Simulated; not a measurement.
# Ge2Ni2O8, a composed functional: a self-consistent calculation at fixed positions

Program: an electronic-structure code (development build), plane waves with its own PAW datasets. The cell is a known structure type with other elements put in, at an estimated volume. It was generated, and needn't be a real material.

## Input

Lengths are in Å, energies in eV and positions fractional. Keys for the starting density, mixing and convergence are left out.

```yaml
crystal:
  lattice:
    - [0.0, 4.687611, 0.0]
    - [4.687611, 0.0, 0.0]
    - [2.343806, 2.343806, -5.060248]
  atoms:
    - { symbol: Ge, position: [0.0, 0.0, 0.0] }
    - { symbol: Ge, position: [0.75, 0.25, 0.5] }
    - { symbol: Ni, position: [0.5, 0.5, 0.0] }
    - { symbol: Ni, position: [0.25, 0.75, 0.5] }
    - { symbol: O, position: [0.257, 0.3509, 0.8338] }
    - { symbol: O, position: [0.1009, 0.1592, 0.3338] }
    - { symbol: O, position: [0.9092, 0.8153, 0.8338] }
    - { symbol: O, position: [0.5653, 0.507, 0.3338] }
    - { symbol: O, position: [0.493, 0.8991, 0.6662] }
    - { symbol: O, position: [0.6491, 0.0908, 0.1662] }
    - { symbol: O, position: [0.8408, 0.4347, 0.6662] }
    - { symbol: O, position: [0.1847, 0.743, 0.1662] }
kpoints:
  mp_grid: { grid: [4, 4, 4], shift: [0.0, 0.0, 0.0] }
magnetization:
  spin_polarized: false
scf:
  occupations: { method: fermi_dirac }
  lower_state_search: "off"
hamiltonian:
  pseudopotentials: { kind: paw }
  xc: { exchange: { rpw86: 0.75, rpbe: 0.25 }, correlation: pbesol }
basis:
  ecutwfc: 420
```

## Result

- Free energy: -24959.1225 eV per cell, -2079.9269 eV per atom (its zero depends on the PAW datasets)
- Energy extrapolated to zero smearing: -24958.9484 eV per cell
- Valence electrons: 112
- k-points at the start of the run: 14
- Spin: not polarised

Electrons near each atom are the smooth valence density's integral over a sphere (radii in Å: Ge 1.40, Ni 1.38, O 0.95). The spheres may overlap, only waves up to 11 Å⁻¹ are summed, and the values aren't ionic charges.

| Atom | Electrons |
|---|---|
| Ge 1 | 15.44 |
| Ge 2 | 15.44 |
| Ni 3 | 17.54 |
| Ni 4 | 17.54 |
| O 5 | 5.72 |
| O 6 | 5.72 |
| O 7 | 5.72 |
| O 8 | 5.72 |
| O 9 | 5.72 |
| O 10 | 5.72 |
| O 11 | 5.72 |
| O 12 | 5.72 |

Long-wave Fourier components of the smooth valence density, as its integral over the cell times exp(-iG·r), in electrons:

| h k l | d, Å | Re | Im |
|---|---|---|---|
| 0 1 0 | 4.253 | -3.94 | 3.94 |
| 1 0 0 | 4.253 | -3.94 | -3.94 |
| 0 1 1 | 4.253 | -3.94 | -3.94 |
| 1 0 1 | 4.253 | -3.94 | 3.94 |
| 1 1 0 | 2.773 | 43.0 | 0.00 |
| 1 -1 1 | 2.773 | 43.0 | 0.00 |
| 1 1 2 | 2.773 | 43.0 | 0.00 |
| 1 -1 -1 | 2.773 | 43.0 | 0.00 |
| 0 1 -1 | 2.738 | 1.08 | 1.08 |
| 0 1 2 | 2.738 | 1.08 | -1.08 |
| 1 0 2 | 2.738 | 1.08 | 1.08 |
| 1 0 -1 | 2.738 | 1.08 | -1.08 |
| 0 0 2 | 2.530 | 26.3 | 0.00 |
| 0 2 1 | 2.344 | 17.3 | 0.00 |

This state isn't known to be the ground state.
